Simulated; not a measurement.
# Ag3BO3, PBE: a self-consistent calculation at fixed positions

Program: an electronic-structure code (development build), plane waves with its own PAW datasets. The cell is strained, with displaced atoms. It was generated, and needn't be a real material.

## Input

Lengths are in Å, energies in eV and positions fractional. Keys for the starting density, mixing and convergence are left out.

```yaml
crystal:
  lattice:
    - [4.908715, 2.890198, 1.173481]
    - [-4.765598, 2.704928, 1.015132]
    - [-0.08889, -5.64975, 1.232445]
  atoms:
    - { symbol: Ag, position: [0.505731, 0.497205, 0.996903] }
    - { symbol: Ag, position: [0.000366, 0.502391, 0.494601] }
    - { symbol: Ag, position: [0.498203, 0.002507, 0.505042] }
    - { symbol: B, position: [0.993481, 0.993283, 0.99396] }
    - { symbol: O, position: [0.858211, 0.120912, 0.99351] }
    - { symbol: O, position: [0.988681, 0.857541, 0.138198] }
    - { symbol: O, position: [0.149514, 0.010851, 0.876847] }
kpoints:
  mp_grid: { grid: [6, 6, 6], shift: [0.5, 0.0, 0.0] }
magnetization:
  spin_polarized: false
scf:
  occupations: { method: gaussian, width: 0.0101 }
  lower_state_search: "off"
hamiltonian:
  pseudopotentials: { kind: paw }
  xc: pbe
basis:
  ecutwfc: 420
```

## Result

- Free energy: -24627.7295 eV per cell, -3518.2471 eV per atom (its zero depends on the PAW datasets)
- Energy extrapolated to zero smearing: -24627.7295 eV per cell
- Valence electrons: 78
- k-points at the start of the run: 108
- Spin: not polarised

Electrons near each atom are the smooth valence density's integral over a sphere (radii in Å: Ag 1.40, B 1.15, O 0.95). The spheres may overlap, only waves up to 11 Å⁻¹ are summed, and the values aren't ionic charges.

| Atom | Electrons |
|---|---|
| Ag 1 | 18.17 |
| Ag 2 | 18.03 |
| Ag 3 | 18.02 |
| B 4 | 6.09 |
| O 5 | 5.94 |
| O 6 | 5.89 |
| O 7 | 5.88 |

Long-wave Fourier components of the smooth valence density, as its integral over the cell times exp(-iG·r), in electrons:

| h k l | d, Å | Re | Im |
|---|---|---|---|
| 1 0 -1 | 4.947 | -7.98 | 5.24 |
| 1 -1 0 | 4.833 | -7.26 | -4.17 |
| 0 1 -1 | 4.782 | -7.62 | -3.57 |
| 0 0 1 | 3.206 | -0.86 | 0.16 |
| 1 0 0 | 3.187 | -1.51 | 0.55 |
| 0 1 0 | 3.109 | -0.88 | -0.08 |
| 2 -1 -1 | 2.844 | -13.8 | 1.00 |
| 1 1 -2 | 2.813 | -14.1 | -0.71 |
| 1 -2 1 | 2.750 | -13.4 | 0.37 |
| 1 -1 1 | 2.692 | 39.0 | -0.26 |
| 1 -1 -1 | 2.651 | 39.0 | -0.23 |
| 1 1 -1 | 2.614 | 37.1 | -0.35 |
| 2 0 -2 | 2.473 | 27.6 | 7.60 |
| 2 -2 0 | 2.416 | 27.6 | -8.35 |

This state isn't known to be the ground state.
